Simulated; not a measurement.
# Ba2BiCuO6, PBE: a self-consistent calculation at fixed positions

Program: an electronic-structure code (development build), plane waves with its own PAW datasets. The cell is a known structure type with other elements put in, then strained and with its atoms displaced. It was generated, and needn't be a real material.

## Input

Lengths are in Å, energies in eV and positions fractional. Keys for the starting density, mixing and convergence are left out.

```yaml
crystal:
  lattice:
    - [3.037122, 1.674391, 4.866872]
    - [-2.982672, 1.564063, 4.872556]
    - [-0.068322, -3.449808, 4.94472]
  atoms:
    - { symbol: Ba, position: [0.248672, 0.264957, 0.226289] }
    - { symbol: Ba, position: [0.79375, 0.733453, 0.745727] }
    - { symbol: Bi, position: [0.012247, 0.975425, 0.997747] }
    - { symbol: Cu, position: [0.480977, 0.548531, 0.484695] }
    - { symbol: O, position: [0.783819, 0.698038, 0.291149] }
    - { symbol: O, position: [0.271567, 0.760294, 0.716713] }
    - { symbol: O, position: [0.673351, 0.280869, 0.774513] }
    - { symbol: O, position: [0.240934, 0.311687, 0.73954] }
    - { symbol: O, position: [0.7547, 0.263746, 0.295075] }
    - { symbol: O, position: [0.289704, 0.747367, 0.258869] }
kpoints:
  mp_grid: { grid: [4, 4, 4], shift: [0.0, 0.0, 0.0] }
magnetization:
  spin_polarized: false
scf:
  occupations: { method: fermi_dirac }
  lower_state_search: "off"
hamiltonian:
  pseudopotentials: { kind: paw }
  xc: pbe
basis:
  ecutwfc: 420
```

## Result

- Free energy: -34324.6674 eV per cell, -3432.4667 eV per atom (its zero depends on the PAW datasets)
- Energy extrapolated to zero smearing: -34324.5981 eV per cell
- Valence electrons: 90
- k-points at the start of the run: 36
- Spin: not polarised

Electrons near each atom are the smooth valence density's integral over a sphere (radii in Å: Ba 1.40, Bi 1.40, Cu 1.40, O 0.95). The spheres may overlap, only waves up to 11 Å⁻¹ are summed, and the values aren't ionic charges.

| Atom | Electrons |
|---|---|
| Ba 1 | 7.40 |
| Ba 2 | 7.38 |
| Bi 3 | 12.81 |
| Cu 4 | 19.62 |
| O 5 | 5.63 |
| O 6 | 5.63 |
| O 7 | 5.52 |
| O 8 | 5.54 |
| O 9 | 5.49 |
| O 10 | 5.65 |

Long-wave Fourier components of the smooth valence density, as its integral over the cell times exp(-iG·r), in electrons:

| h k l | d, Å | Re | Im |
|---|---|---|---|
| 1 0 0 | 4.926 | -6.65 | -3.61 |
| 1 1 1 | 4.893 | -12.0 | 3.28 |
| 0 0 1 | 4.832 | -8.60 | -1.16 |
| 0 1 0 | 4.789 | -11.2 | 6.84 |
| 0 1 1 | 4.308 | 25.2 | -4.85 |
| 1 0 1 | 4.210 | 25.3 | 0.21 |
| 1 1 0 | 4.113 | 25.4 | -1.06 |
| 1 1 2 | 3.014 | 20.8 | 2.10 |
| 1 -1 0 | 3.008 | 18.3 | 1.25 |
| 1 0 -1 | 2.992 | 19.1 | 0.16 |
| 2 1 1 | 2.987 | 21.0 | -0.78 |
| 1 2 1 | 2.958 | 19.6 | -1.08 |
| 0 1 -1 | 2.899 | 18.8 | -6.01 |
| 1 -1 -1 | 2.596 | -5.80 | -6.69 |

This state isn't known to be the ground state.
